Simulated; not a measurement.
# PtNi, a composed functional: a self-consistent calculation at fixed positions

Program: an electronic-structure code (development build), plane waves with its own PAW datasets. The cell is a known structure type with other elements put in, at an estimated volume. It was generated, and needn't be a real material.

## Input

Lengths are in Å, energies in eV and positions fractional. Keys for the starting density, mixing and convergence are left out.

```yaml
crystal:
  lattice:
    - [3.066344, 0.0, 0.0]
    - [0.0, 3.066344, 0.0]
    - [0.0, 0.0, 3.066344]
  atoms:
    - { symbol: Pt, position: [0.0, 0.0, 0.0] }
    - { symbol: Ni, position: [0.5, 0.5, 0.5], spin: 2.0 }
kpoints:
  mp_grid: { grid: [6, 6, 6], shift: [0, 0, 0] }
magnetization:
  spin_polarized: true
scf:
  occupations: { method: cold, width: 0.0108 }
hamiltonian:
  pseudopotentials: { kind: paw }
  xc: { exchange: pbe, correlation: pbe, exx: { coeff: 0.35 } }
basis:
  ecutwfc: 420
```

## Result

- Free energy: -18360.3360 eV per cell, -9180.1680 eV per atom (its zero depends on the PAW datasets)
- Energy extrapolated to zero smearing: -18360.3360 eV per cell
- Valence electrons: 36
- k-points at the start of the run: 20
- Spin: collinear
- Total spin moment of the cell: about 1.6 μB

Electrons near each atom are the smooth valence density's integral over a sphere (radii in Å: Pt 1.40, Ni 1.38). The spheres may overlap, only waves up to 11 Å⁻¹ are summed, and the values aren't ionic charges. The spin moments are the program's own, from other spheres that don't overlap.

| Atom | Electrons | Spin moment, μB |
|---|---|---|
| Pt 1 | 17.12 | 0.05 |
| Ni 2 | 17.35 | 1.65 |

Long-wave Fourier components of the smooth valence density, as the integral over the cell of the density times exp(-iG·r), in electrons:

| h k l | d, Å | Re | Im |
|---|---|---|---|
| 0 0 1 | 3.066 | -2.50 | 0.00 |
| 0 1 0 | 3.066 | -2.51 | 0.00 |
| 1 0 0 | 3.066 | -2.51 | 0.00 |
| 0 1 1 | 2.168 | 18.4 | 0.00 |
| 0 1 -1 | 2.168 | 18.4 | 0.00 |
| 1 0 1 | 2.168 | 18.4 | 0.00 |
| 1 0 -1 | 2.168 | 18.4 | 0.00 |
| 1 1 0 | 2.168 | 18.3 | 0.00 |
| 1 -1 0 | 2.168 | 18.4 | 0.00 |
| 1 1 1 | 1.770 | -4.36 | 0.00 |
| 1 1 -1 | 1.770 | -4.37 | 0.00 |
| 1 -1 1 | 1.770 | -4.35 | 0.00 |
| 1 -1 -1 | 1.770 | -4.35 | 0.00 |
| 0 0 2 | 1.533 | 11.7 | 0.00 |

This state isn't known to be the ground state.
